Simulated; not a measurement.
# Ba6P4, Hartree-Fock: a self-consistent calculation at fixed positions

Program: an electronic-structure code (development build), plane waves with its own PAW datasets. The cell is a known structure type with other elements put in, at an estimated volume. It was generated, and needn't be a real material.

## Input

Lengths are in Å, energies in eV and positions fractional. Keys for the starting density, mixing and convergence are left out.

```yaml
crystal:
  lattice:
    - [7.259576, 0.0, 0.0]
    - [0.0, 7.259576, 0.0]
    - [0.0, 0.0, 7.259576]
  atoms:
    - { symbol: Ba, position: [0.0, 0.5, 0.5] }
    - { symbol: Ba, position: [0.0, 0.5, 0.0] }
    - { symbol: Ba, position: [0.5, 0.0, 0.5] }
    - { symbol: Ba, position: [0.0, 0.0, 0.5] }
    - { symbol: Ba, position: [0.5, 0.0, 0.0] }
    - { symbol: Ba, position: [0.5, 0.5, 0.0] }
    - { symbol: P, position: [0.25, 0.25, 0.25] }
    - { symbol: P, position: [0.25, 0.75, 0.75] }
    - { symbol: P, position: [0.75, 0.75, 0.25] }
    - { symbol: P, position: [0.75, 0.25, 0.75] }
kpoints:
  mp_grid: { grid: [2, 2, 2], shift: [0, 0, 0] }
magnetization:
  spin_polarized: false
scf:
  occupations: { method: gaussian, width: 0.2781 }
hamiltonian:
  pseudopotentials: { kind: paw }
  xc: hf
basis:
  ecutwfc: 420
```

## Result

The hybrid ran on the mesh above. Its free energy and density were then corrected to a 3×3×3 mesh, by adding the change that a PBE run showed between the two meshes.

- Free energy: -38271.2148 eV per cell, -3827.1215 eV per atom (its zero depends on the PAW datasets)
- Valence electrons: 80
- k-points at the start of the run: 4
- Spin: not polarised

Electrons near each atom are the smooth valence density's integral over a sphere (radii in Å: Ba 1.40, P 1.39). The spheres may overlap, only waves up to 11 Å⁻¹ are summed, and the values aren't ionic charges.

| Atom | Electrons |
|---|---|
| Ba 1 | 7.36 |
| Ba 2 | 7.36 |
| Ba 3 | 7.36 |
| Ba 4 | 7.36 |
| Ba 5 | 7.36 |
| Ba 6 | 7.36 |
| P 7 | 4.58 |
| P 8 | 4.58 |
| P 9 | 4.58 |
| P 10 | 4.58 |

Long-wave Fourier components of the smooth valence density, as its integral over the cell times exp(-iG·r), in electrons:

| h k l | d, Å | Re | Im |
|---|---|---|---|
| 0 1 1 | 5.133 | -12.7 | 0.00 |
| 0 1 -1 | 5.133 | -12.7 | 0.00 |
| 1 0 1 | 5.133 | -12.7 | 0.00 |
| 1 0 -1 | 5.133 | -12.7 | 0.00 |
| 1 1 0 | 5.133 | -12.7 | 0.00 |
| 1 -1 0 | 5.133 | -12.7 | 0.00 |
| 1 1 1 | 4.191 | 0.00 | 13.7 |
| 1 1 -1 | 4.191 | 0.00 | -13.7 |
| 1 -1 1 | 4.191 | 0.00 | -13.7 |
| 1 -1 -1 | 4.191 | 0.00 | 13.7 |
| 0 0 2 | 3.630 | 16.8 | 0.00 |
| 0 2 0 | 3.630 | 16.8 | 0.00 |
| 2 0 0 | 3.630 | 16.8 | 0.00 |
| 1 1 2 | 2.964 | -6.62 | 0.00 |

This state isn't known to be the ground state.
